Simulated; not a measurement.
# S6P2Hg2, PBE: a self-consistent calculation at fixed positions

Program: an electronic-structure code (development build), plane waves with its own PAW datasets. The cell matches entry 1537461 of the Crystallography Open Database, at 1.044 times its volume per atom.

## Input

Lengths are in Å, energies in eV and positions fractional. Keys for the starting density, mixing and convergence are left out.

```yaml
crystal:
  lattice:
    - [6.342451, 0.0, 0.0]
    - [-3.094339, 5.548021, 0.0]
    - [-1.95498, -1.985759, 6.670428]
  atoms:
    - { symbol: S, position: [0.0761, 0.3345, 0.1901] }
    - { symbol: S, position: [0.9239, 0.6655, 0.8099] }
    - { symbol: S, position: [0.2883, 0.2543, 0.7368] }
    - { symbol: S, position: [0.7117, 0.7457, 0.2632] }
    - { symbol: S, position: [0.5024, 0.1401, 0.2804] }
    - { symbol: S, position: [0.4976, 0.8599, 0.7196] }
    - { symbol: P, position: [0.4546, 0.4375, 0.3312] }
    - { symbol: P, position: [0.5454, 0.5625, 0.6688] }
    - { symbol: Hg, position: [0.8822, 0.2511, 0.661] }
    - { symbol: Hg, position: [0.1178, 0.7489, 0.339] }
kpoints:
  mp_grid: { grid: [4, 4, 3], shift: [0.5, 0.0, 0.5] }
magnetization:
  spin_polarized: false
scf:
  occupations: { method: fermi_dirac }
  lower_state_search: "off"
hamiltonian:
  pseudopotentials: { kind: paw }
  xc: pbe
basis:
  ecutwfc: 420
```

## Result

- Free energy: -34552.4989 eV per cell, -3455.2499 eV per atom (its zero depends on the PAW datasets)
- Energy extrapolated to zero smearing: -34552.4988 eV per cell
- Valence electrons: 86
- k-points at the start of the run: 24
- Spin: not polarised

Electrons near each atom are the smooth valence density's integral over a sphere (radii in Å: S 1.32, P 1.39, Hg 1.40). The spheres may overlap, only waves up to 11 Å⁻¹ are summed, and the values aren't ionic charges.

| Atom | Electrons |
|---|---|
| S 1 | 5.36 |
| S 2 | 5.36 |
| S 3 | 5.39 |
| S 4 | 5.39 |
| S 5 | 5.35 |
| S 6 | 5.35 |
| P 7 | 5.31 |
| P 8 | 5.31 |
| Hg 9 | 18.50 |
| Hg 10 | 18.50 |

Long-wave Fourier components of the smooth valence density, as the integral over the cell of the density times exp(-iG·r), in electrons:

| h k l | d, Å | Re | Im |
|---|---|---|---|
| 0 0 1 | 6.670 | -21.9 | 0.00 |
| 1 -1 0 | 5.445 | -13.5 | 0.00 |
| 0 1 0 | 5.317 | -5.72 | 0.00 |
| 1 0 0 | 5.141 | 15.0 | 0.00 |
| 1 0 -1 | 5.090 | 10.6 | 0.00 |
| 0 1 -1 | 4.894 | -20.4 | 0.00 |
| 1 -1 -1 | 4.446 | 25.7 | 0.00 |
| 1 -1 1 | 4.022 | -7.81 | 0.00 |
| 0 1 1 | 3.678 | 18.9 | 0.00 |
| 1 0 1 | 3.492 | -18.9 | 0.00 |
| 1 0 -2 | 3.444 | -18.3 | 0.00 |
| 0 0 2 | 3.335 | -29.7 | 0.00 |
| 0 1 -2 | 3.278 | 26.3 | 0.00 |
| 1 1 -1 | 3.205 | -30.1 | 0.00 |

This state isn't known to be the ground state.
